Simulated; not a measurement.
# BaTiO3, HSE06: a self-consistent calculation at fixed positions

Program: an electronic-structure code (development build), plane waves with its own PAW datasets. The cell matches entry 9014074 of the Crystallography Open Database, at 1.035 times its volume per atom.

## Input

Lengths are in Å, energies in eV and positions fractional. Keys for the starting density, mixing and convergence are left out.

```yaml
crystal:
  lattice:
    - [4.05038879, 0.0, 0.0]
    - [0.01024659, 4.05037867, 0.0]
    - [0.01024659, 0.01022636, 4.05035844]
  atoms:
    - { symbol: Ba, position: [0.0, 0.0, 0.0] }
    - { symbol: Ti, position: [0.487, 0.487, 0.487] }
    - { symbol: O, position: [0.5092, 0.5092, 0.0189] }
    - { symbol: O, position: [0.0189, 0.5092, 0.5092] }
    - { symbol: O, position: [0.5092, 0.0189, 0.5092] }
kpoints:
  mp_grid: { grid: [2, 2, 2], shift: [0, 0, 0] }
magnetization:
  spin_polarized: false
scf:
  occupations: { method: fermi_dirac }
hamiltonian:
  pseudopotentials: { kind: paw }
  xc: hse06
basis:
  ecutwfc: 420
```

## Result

The hybrid ran on the mesh above. Its free energy and density were then corrected to a 5×5×5 mesh, by adding the change that a PBE run showed between the two meshes.

- Free energy: -10163.4835 eV per cell, -2032.6967 eV per atom (its zero depends on the PAW datasets)
- Valence electrons: 40
- k-points at the start of the run: 4
- Spin: not polarised

Electrons near each atom are the smooth valence density's integral over a sphere (radii in Å: Ba 1.40, Ti 1.40, O 0.95). The spheres may overlap, only waves up to 11 Å⁻¹ are summed, and the values aren't ionic charges.

| Atom | Electrons |
|---|---|
| Ba 1 | 7.40 |
| Ti 2 | 11.64 |
| O 3 | 5.74 |
| O 4 | 5.74 |
| O 5 | 5.74 |

Long-wave Fourier components of the smooth valence density, as its integral over the cell times exp(-iG·r), in electrons:

| h k l | d, Å | Re | Im |
|---|---|---|---|
| 1 0 0 | 4.050 | -8.49 | -0.74 |
| 0 0 1 | 4.050 | -8.49 | -0.74 |
| 0 1 0 | 4.050 | -8.49 | -0.74 |
| 1 0 1 | 2.868 | 5.57 | 2.21 |
| 1 1 0 | 2.868 | 5.57 | 2.21 |
| 0 1 1 | 2.868 | 5.57 | 2.21 |
| 1 0 -1 | 2.860 | 5.53 | 0.00 |
| 0 1 -1 | 2.860 | 5.53 | 0.00 |
| 1 -1 0 | 2.860 | 5.53 | 0.00 |
| 1 1 1 | 2.344 | 7.17 | -4.03 |
| 1 1 -1 | 2.337 | 7.24 | -1.35 |
| 1 -1 -1 | 2.337 | 7.24 | 1.35 |
| 1 -1 1 | 2.337 | 7.24 | -1.35 |
| 2 0 0 | 2.025 | 14.9 | -0.69 |

This state isn't known to be the ground state.
